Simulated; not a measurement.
# Pt3ZnGaHGeCa, a composed functional: a self-consistent calculation at fixed positions

Program: an electronic-structure code (development build), plane waves with its own PAW datasets. The cell is a stack of two films. It was generated, and needn't be a real material.

## Input

Lengths are in Å, energies in eV and positions fractional. Keys for the starting density, mixing and convergence are left out.

```yaml
crystal:
  lattice:
    - [5.175174, 0.086677, -0.059548]
    - [0.067658, 4.045288, -0.118504]
    - [-0.078617, -0.200432, 6.882111]
  atoms:
    - { symbol: Pt, position: [0.057295, 0.600425, 0.107252] }
    - { symbol: Pt, position: [0.549724, 0.577182, 0.100944] }
    - { symbol: Pt, position: [0.797347, 0.05303, 0.287064] }
    - { symbol: Zn, position: [0.317174, 0.097385, 0.301791] }
    - { symbol: Ga, position: [0.194823, 0.6769, 0.723008] }
    - { symbol: H, position: [0.535368, 0.690772, 0.758655] }
    - { symbol: Ge, position: [0.035809, 0.163254, 0.573278] }
    - { symbol: Ca, position: [0.569963, 0.108719, 0.895588] }
kpoints:
  mp_grid: { grid: [4, 5, 3], shift: [0.0, 0.0, 0.5] }
magnetization:
  spin_polarized: false
scf:
  occupations: { method: fermi_dirac }
  lower_state_search: "off"
hamiltonian:
  pseudopotentials: { kind: paw }
  xc:
    exchange: { pbe: { weight: 1.0, kappa: 0.718, mu: 0.2666 } }
    correlation: { pbe: { weight: 1.0, beta: 0.0348 } }
basis:
  ecutwfc: 420
```

## Result

- Free energy: -51183.8419 eV per cell, -6397.9802 eV per atom (its zero depends on the PAW datasets)
- Energy extrapolated to zero smearing: -51183.7559 eV per cell
- Valence electrons: 104
- k-points at the start of the run: 31
- Spin: not polarised

Electrons near each atom are the smooth valence density's integral over a sphere (radii in Å: Pt 1.40, Zn 1.40, Ga 1.40, H 0.66, Ge 1.40, Ca 1.40). The spheres may overlap, only waves up to 11 Å⁻¹ are summed, and the values aren't ionic charges.

| Atom | Electrons |
|---|---|
| Pt 1 | 17.04 |
| Pt 2 | 17.34 |
| Pt 3 | 17.19 |
| Zn 4 | 11.45 |
| Ga 5 | 12.17 |
| H 6 | 0.69 |
| Ge 7 | 13.25 |
| Ca 8 | 9.01 |

Long-wave Fourier components of the smooth valence density, as its integral over the cell times exp(-iG·r), in electrons:

| h k l | d, Å | Re | Im |
|---|---|---|---|
| 0 0 1 | 6.872 | 11.9 | -22.4 |
| 1 0 0 | 5.172 | 7.49 | -5.50 |
| 1 0 -1 | 4.176 | -28.4 | 2.42 |
| 1 0 1 | 4.090 | -3.08 | 9.02 |
| 0 1 0 | 4.038 | 4.01 | 0.51 |
| 0 1 -1 | 3.573 | -18.3 | 21.4 |
| 0 0 2 | 3.436 | -13.6 | -17.9 |
| 0 1 1 | 3.397 | -25.5 | 11.2 |
| 1 1 0 | 3.235 | 8.32 | 8.10 |
| 1 -1 0 | 3.134 | -6.07 | 9.11 |
| 1 1 -1 | 2.996 | -4.13 | 5.37 |
| 1 0 -2 | 2.891 | 8.48 | 18.3 |
| 1 -1 1 | 2.886 | -10.6 | -17.4 |
| 1 1 1 | 2.861 | -2.56 | 16.9 |

This state isn't known to be the ground state.
